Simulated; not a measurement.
# Pd3Sr3Bi3, PBE with spin-orbit coupling: a self-consistent calculation at fixed positions

Program: an electronic-structure code (development build), plane waves with its own PAW datasets. The cell is a known structure type with other elements put in, then strained and with its atoms displaced. It was generated, and needn't be a real material.

## Input

Lengths are in Å, energies in eV and positions fractional. Keys for the starting density, mixing and convergence are left out.

```yaml
crystal:
  lattice:
    - [7.931944, -0.008002, 0.016004]
    - [-3.972902, 6.871637, 0.023646]
    - [0.007921, 0.018088, 3.908678]
  atoms:
    - { symbol: Pd, position: [0.319643, 0.674683, 0.014959] }
    - { symbol: Pd, position: [0.666743, 0.334797, 0.008163] }
    - { symbol: Sr, position: [0.601918, 0.989243, 0.471608] }
    - { symbol: Sr, position: [0.395785, 0.402084, 0.507423] }
    - { symbol: Sr, position: [0.998938, 0.616706, 0.503574] }
    - { symbol: Bi, position: [0.263363, 0.008348, 0.995483] }
    - { symbol: Bi, position: [0.750104, 0.751842, 0.02037] }
    - { symbol: Bi, position: [0.989661, 0.259719, 0.972199] }
    - { symbol: Pd, position: [0.99145, 0.995016, 0.515223] }
kpoints:
  mp_grid: { grid: [3, 3, 5], shift: [0.5, 0.5, 0.5] }
magnetization:
  noncollinear: true
  spin_orbit: true
scf:
  occupations: { method: fermi_dirac }
hamiltonian:
  pseudopotentials: { kind: paw_fr }
  xc: pbe
basis:
  ecutwfc: 420
```

## Result

- Free energy: -68879.6183 eV per cell, -7653.2909 eV per atom (its zero depends on the PAW datasets)
- Energy extrapolated to zero smearing: -68879.5666 eV per cell
- Valence electrons: 129
- k-points at the start of the run: 23
- Spin: spinor wavefunctions, with every site's spin moment under 0.01 μB

Electrons near each atom are the smooth valence density's integral over a sphere (radii in Å: Pd 1.40, Sr 1.40, Bi 1.40). The spheres may overlap, only waves up to 11 Å⁻¹ are summed, and the values aren't ionic charges.

| Atom | Electrons |
|---|---|
| Pd 1 | 17.29 |
| Pd 2 | 17.28 |
| Sr 3 | 8.17 |
| Sr 4 | 8.13 |
| Sr 5 | 8.17 |
| Bi 6 | 13.03 |
| Bi 7 | 13.07 |
| Bi 8 | 13.02 |
| Pd 9 | 17.45 |

Long-wave Fourier components of the smooth valence density, as its integral over the cell times exp(-iG·r), in electrons:

| h k l | d, Å | Re | Im |
|---|---|---|---|
| 1 -1 0 | 6.875 | 5.07 | -0.79 |
| 0 1 0 | 6.867 | 8.29 | 1.67 |
| 1 0 0 | 6.863 | 8.22 | 1.10 |
| 1 -2 0 | 3.969 | 23.2 | -5.75 |
| 2 -1 0 | 3.966 | 21.5 | 11.5 |
| 1 1 0 | 3.962 | 22.4 | -5.30 |
| 0 0 1 | 3.909 | 25.8 | -0.61 |
| 2 -2 0 | 3.437 | 0.84 | -1.89 |
| 0 2 0 | 3.434 | -2.38 | 2.43 |
| 2 0 0 | 3.431 | -2.71 | 2.90 |
| 0 1 1 | 3.410 | -10.2 | -0.29 |
| 1 0 1 | 3.408 | -12.0 | 3.74 |
| 1 -1 -1 | 3.399 | -16.5 | -3.27 |
| 1 -1 1 | 3.396 | -17.0 | 0.34 |

This state isn't known to be the ground state.
